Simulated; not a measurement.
# Eu2Ge2Pd2, r2SCAN: a self-consistent calculation at fixed positions

Program: an electronic-structure code (development build), plane waves with its own PAW datasets. The cell is a known structure type with other elements put in, then strained and with its atoms displaced. It was generated, and needn't be a real material.

## Input

Lengths are in Å, energies in eV and positions fractional. Keys for the starting density, mixing and convergence are left out.

```yaml
crystal:
  lattice:
    - [-2.161974, 3.892321, 3.999498]
    - [4.593428, 0.066596, 0.091501]
    - [2.272564, 3.944321, -3.98554]
  atoms:
    - { symbol: Eu, position: [0.192569, 0.73268, 0.785176], spin: 7.0 }
    - { symbol: Eu, position: [0.667751, 0.676706, 0.364888], spin: -7.0 }
    - { symbol: Ge, position: [0.5606, 0.303437, 0.964789] }
    - { symbol: Ge, position: [0.980119, 0.319847, 0.413475] }
    - { symbol: Pd, position: [0.243351, 0.948419, 0.227568], spin: 1.0 }
    - { symbol: Pd, position: [0.821467, 0.006834, 0.783655], spin: -1.0 }
kpoints:
  mp_grid: { grid: [3, 5, 3], shift: [0.5, 0.0, 0.0] }
magnetization:
  spin_polarized: true
scf:
  occupations: { method: fermi_dirac }
hamiltonian:
  pseudopotentials: { kind: paw }
  xc: r2scan
basis:
  ecutwfc: 500
```

## Result

- Free energy: -40141.1425 eV per cell, -6690.1904 eV per atom (its zero depends on the PAW datasets)
- Energy extrapolated to zero smearing: -40141.0353 eV per cell
- Valence electrons: 98
- k-points at the start of the run: 23
- Spin: collinear
- Total spin moment of the cell: about -0.1 μB

Electrons near each atom are the smooth valence density's integral over a sphere (radii in Å: Eu 1.40, Ge 1.40, Pd 1.40). The spheres may overlap, only waves up to 11 Å⁻¹ are summed, and the values aren't ionic charges. The spin moments are the program's own, from other spheres that don't overlap.

| Atom | Electrons | Spin moment, μB |
|---|---|---|
| Eu 1 | 14.77 | 6.70 |
| Eu 2 | 14.79 | -6.66 |
| Ge 3 | 12.90 | 0.00 |
| Ge 4 | 13.05 | -0.02 |
| Pd 5 | 17.31 | -0.01 |
| Pd 6 | 17.33 | -0.03 |

Long-wave Fourier components of the smooth valence density, as its integral over the cell times exp(-iG·r), in electrons:

| h k l | d, Å | Re | Im |
|---|---|---|---|
| 1 0 0 | 5.629 | 6.37 | 3.71 |
| 0 0 1 | 5.614 | 0.85 | -0.78 |
| 0 1 0 | 4.059 | 12.4 | 5.91 |
| 1 0 -1 | 4.036 | -5.76 | -11.8 |
| 0 1 1 | 4.010 | 7.03 | -0.73 |
| 1 -1 -1 | 3.924 | 9.93 | -11.3 |
| 1 0 1 | 3.917 | -21.0 | 0.10 |
| 1 -1 0 | 3.912 | -4.48 | -4.56 |
| 1 1 0 | 2.897 | 15.9 | -6.05 |
| 1 1 1 | 2.857 | -20.7 | 37.2 |
| 0 1 -1 | 2.855 | 7.90 | -8.40 |
| 2 0 0 | 2.815 | -13.7 | -10.3 |
| 0 0 2 | 2.807 | -17.5 | 26.6 |
| 0 1 2 | 2.805 | -22.9 | -31.6 |

This state isn't known to be the ground state.
